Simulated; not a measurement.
# InCs2Br6Dy, r2SCAN: a self-consistent calculation at fixed positions

Program: an electronic-structure code (development build), plane waves with its own PAW datasets. The cell is a known structure type with other elements put in, at an estimated volume. It was generated, and needn't be a real material.

## Input

Lengths are in Å, energies in eV and positions fractional. Keys for the starting density, mixing and convergence are left out.

```yaml
crystal:
  lattice:
    - [0.0, 5.54617092, 5.54617092]
    - [5.54617092, 0.0, 5.54617092]
    - [5.54617092, 5.54617092, 0.0]
  atoms:
    - { symbol: In, position: [0.5, 0.5, 0.5] }
    - { symbol: Cs, position: [0.25, 0.25, 0.25] }
    - { symbol: Cs, position: [0.75, 0.75, 0.75] }
    - { symbol: Br, position: [0.73859, 0.26141, 0.26141] }
    - { symbol: Br, position: [0.26141, 0.73859, 0.26141] }
    - { symbol: Br, position: [0.26141, 0.73859, 0.73859] }
    - { symbol: Br, position: [0.73859, 0.26141, 0.73859] }
    - { symbol: Br, position: [0.26141, 0.26141, 0.73859] }
    - { symbol: Br, position: [0.73859, 0.73859, 0.26141] }
    - { symbol: Dy, position: [0.0, 0.0, 0.0] }
kpoints:
  mp_grid: { grid: [3, 3, 3], shift: [0.0, 0.0, 0.0] }
magnetization:
  spin_polarized: true
scf:
  occupations: { method: fermi_dirac }
hamiltonian:
  pseudopotentials: { kind: paw }
  xc: r2scan
basis:
  ecutwfc: 500
```

## Result

- Free energy: -44375.5439 eV per cell, -4437.5544 eV per atom (its zero depends on the PAW datasets)
- Energy extrapolated to zero smearing: -44375.4690 eV per cell
- Valence electrons: 93
- k-points at the start of the run: 14 (the crystal's symmetry wasn't imposed)
- Spin: collinear
- Total spin moment of the cell: about 4.8 μB

Electrons near each atom are the smooth valence density's integral over a sphere (radii in Å: In 1.40, Cs 1.40, Br 1.40, Dy 1.40). The spheres may overlap, only waves up to 11 Å⁻¹ are summed, and the values aren't ionic charges. The spin moments are the program's own, from other spheres that don't overlap.

| Atom | Electrons | Spin moment, μB |
|---|---|---|
| In 1 | 11.61 | 0.12 |
| Cs 2 | 6.67 | 0.00 |
| Cs 3 | 6.67 | 0.00 |
| Br 4 | 6.18 | 0.02 |
| Br 5 | 6.18 | 0.02 |
| Br 6 | 6.18 | 0.02 |
| Br 7 | 6.18 | 0.02 |
| Br 8 | 6.18 | 0.02 |
| Br 9 | 6.18 | 0.02 |
| Dy 10 | 17.82 | 4.40 |

Long-wave Fourier components of the smooth valence density, as its integral over the cell times exp(-iG·r), in electrons:

| h k l | d, Å | Re | Im |
|---|---|---|---|
| 0 0 1 | 6.404 | 3.81 | 0.00 |
| 0 1 0 | 6.404 | 3.81 | 0.00 |
| 1 0 0 | 6.404 | 3.81 | 0.00 |
| 1 1 1 | 6.404 | 3.81 | 0.00 |
| 0 1 1 | 5.546 | 26.2 | 0.00 |
| 1 0 1 | 5.546 | 26.2 | 0.00 |
| 1 1 0 | 5.546 | 26.2 | 0.00 |
| 0 1 -1 | 3.922 | 24.6 | 0.00 |
| 1 0 -1 | 3.922 | 24.6 | 0.00 |
| 1 1 2 | 3.922 | 24.6 | 0.00 |
| 1 2 1 | 3.922 | 24.6 | 0.00 |
| 1 -1 0 | 3.922 | 24.6 | 0.00 |
| 2 1 1 | 3.922 | 24.6 | 0.00 |
| 0 1 2 | 3.345 | 5.84 | 0.00 |

This state isn't known to be the ground state. An open f shell has many self-consistent states, and a run often ends in a higher one.
